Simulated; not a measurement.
# Bi2Gd4, PBE: a self-consistent calculation at fixed positions

Program: an electronic-structure code (development build), plane waves with its own PAW datasets. The cell is a known structure type with other elements put in, at an estimated volume. It was generated, and needn't be a real material.

## Input

Lengths are in Å, energies in eV and positions fractional. Keys for the starting density, mixing and convergence are left out.

```yaml
crystal:
  lattice:
    - [5.52147727, 0.0, 0.0]
    - [-2.76073813, 4.78174412, 0.0]
    - [0.0, 0.0, 6.89139073]
  atoms:
    - { symbol: Bi, position: [0.3333, 0.6667, 0.25] }
    - { symbol: Bi, position: [0.6666, 0.3333, 0.75] }
    - { symbol: Gd, position: [0.3333, 0.6667, 0.75] }
    - { symbol: Gd, position: [0.6666, 0.3333, 0.25] }
    - { symbol: Gd, position: [0.0, 0.0, 0.0] }
    - { symbol: Gd, position: [0.0, 0.0, 0.5] }
kpoints:
  mp_grid: { grid: [4, 4, 3], shift: [0.0, 0.0, 0.0] }
magnetization:
  spin_polarized: true
scf:
  occupations: { method: fermi_dirac, width: 0.0837 }
hamiltonian:
  pseudopotentials: { kind: paw }
  xc: pbe
basis:
  ecutwfc: 420
```

## Result

- Free energy: -62125.4698 eV per cell, -10354.2450 eV per atom (its zero depends on the PAW datasets)
- Energy extrapolated to zero smearing: -62125.3404 eV per cell
- Valence electrons: 102
- k-points at the start of the run: 14
- Spin: collinear
- Total spin moment of the cell: about 30.7 μB

Electrons near each atom are the smooth valence density's integral over a sphere (radii in Å: Bi 1.40, Gd 1.40). The spheres may overlap, only waves up to 11 Å⁻¹ are summed, and the values aren't ionic charges. The spin moments are the program's own, from other spheres that don't overlap.

| Atom | Electrons | Spin moment, μB |
|---|---|---|
| Bi 1 | 12.96 | -0.07 |
| Bi 2 | 12.96 | -0.07 |
| Gd 3 | 15.77 | 7.19 |
| Gd 4 | 15.77 | 7.19 |
| Gd 5 | 15.75 | 7.42 |
| Gd 6 | 15.75 | 7.42 |

Long-wave Fourier components of the smooth valence density, as its integral over the cell times exp(-iG·r), in electrons:

| h k l | d, Å | Re | Im |
|---|---|---|---|
| 0 1 0 | 4.782 | 2.66 | 0.00 |
| 1 0 0 | 4.782 | 2.64 | -0.01 |
| 1 -1 0 | 4.782 | 2.64 | -0.01 |
| 0 1 1 | 3.929 | -4.40 | 0.00 |
| 0 1 -1 | 3.929 | 4.40 | 0.00 |
| 1 0 1 | 3.929 | 4.40 | 0.00 |
| 1 0 -1 | 3.929 | -4.40 | 0.00 |
| 1 -1 1 | 3.929 | -4.40 | 0.00 |
| 1 -1 -1 | 3.929 | 4.40 | 0.00 |
| 0 0 2 | 3.446 | -18.4 | 0.00 |
| 0 1 2 | 2.796 | 36.5 | 0.00 |
| 0 1 -2 | 2.796 | 36.5 | 0.00 |
| 1 0 2 | 2.796 | 36.5 | 0.01 |
| 1 0 -2 | 2.796 | 36.5 | 0.01 |

This state isn't known to be the ground state.
